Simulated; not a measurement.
# Ag2Ge2Ca, r2SCAN: a self-consistent calculation at fixed positions

Program: an electronic-structure code (development build), plane waves with its own PAW datasets. The cell is strained, with displaced atoms. It was generated, and needn't be a real material.

## Input

Lengths are in Å, energies in eV and positions fractional. Keys for the starting density, mixing and convergence are left out.

```yaml
crystal:
  lattice:
    - [0.021203, 4.120882, 0.043002]
    - [4.237789, 0.021203, 0.120214]
    - [1.977771, 2.016768, -5.221926]
  atoms:
    - { symbol: Ag, position: [0.789333, 0.251257, 0.487656] }
    - { symbol: Ag, position: [0.26292, 0.786367, 0.47238] }
    - { symbol: Ge, position: [0.350763, 0.406912, 0.199559] }
    - { symbol: Ge, position: [0.565162, 0.578881, 0.797203] }
    - { symbol: Ca, position: [0.001159, 0.025165, 0.001398] }
kpoints:
  mp_grid: { grid: [5, 5, 4], shift: [0.5, 0.0, 0.5] }
magnetization:
  spin_polarized: false
scf:
  occupations: { method: methfessel_paxton, width: 0.0175 }
  lower_state_search: "off"
hamiltonian:
  pseudopotentials: { kind: paw }
  xc: r2scan
basis:
  ecutwfc: 500
```

## Result

- Free energy: -25635.8872 eV per cell, -5127.1774 eV per atom (its zero depends on the PAW datasets)
- Energy extrapolated to zero smearing: -25635.8871 eV per cell
- Valence electrons: 76
- k-points at the start of the run: 50
- Spin: not polarised

Electrons near each atom are the smooth valence density's integral over a sphere (radii in Å: Ag 1.40, Ge 1.40, Ca 1.40). The spheres may overlap, only waves up to 11 Å⁻¹ are summed, and the values aren't ionic charges.

| Atom | Electrons |
|---|---|
| Ag 1 | 18.30 |
| Ag 2 | 18.29 |
| Ge 3 | 13.56 |
| Ge 4 | 13.37 |
| Ca 5 | 8.49 |

Long-wave Fourier components of the smooth valence density, as its integral over the cell times exp(-iG·r), in electrons:

| h k l | d, Å | Re | Im |
|---|---|---|---|
| 0 0 1 | 5.296 | -17.3 | -4.12 |
| 0 1 0 | 4.010 | -9.11 | -2.33 |
| 1 0 0 | 3.866 | -7.49 | -4.96 |
| 0 1 1 | 3.856 | -11.7 | -2.06 |
| 1 0 1 | 3.814 | -14.7 | -4.90 |
| 1 1 1 | 2.966 | -1.08 | 9.02 |
| 1 -1 0 | 2.939 | -0.47 | 6.10 |
| 0 1 -1 | 2.790 | 5.81 | 0.27 |
| 1 0 -1 | 2.708 | 10.6 | 1.88 |
| 1 0 2 | 2.655 | 13.9 | 1.63 |
| 1 1 0 | 2.650 | 32.8 | -5.30 |
| 0 0 2 | 2.648 | 12.3 | 5.27 |
| 0 1 2 | 2.639 | 12.4 | -0.36 |
| 1 -1 1 | 2.597 | 33.9 | 4.14 |

This state isn't known to be the ground state.
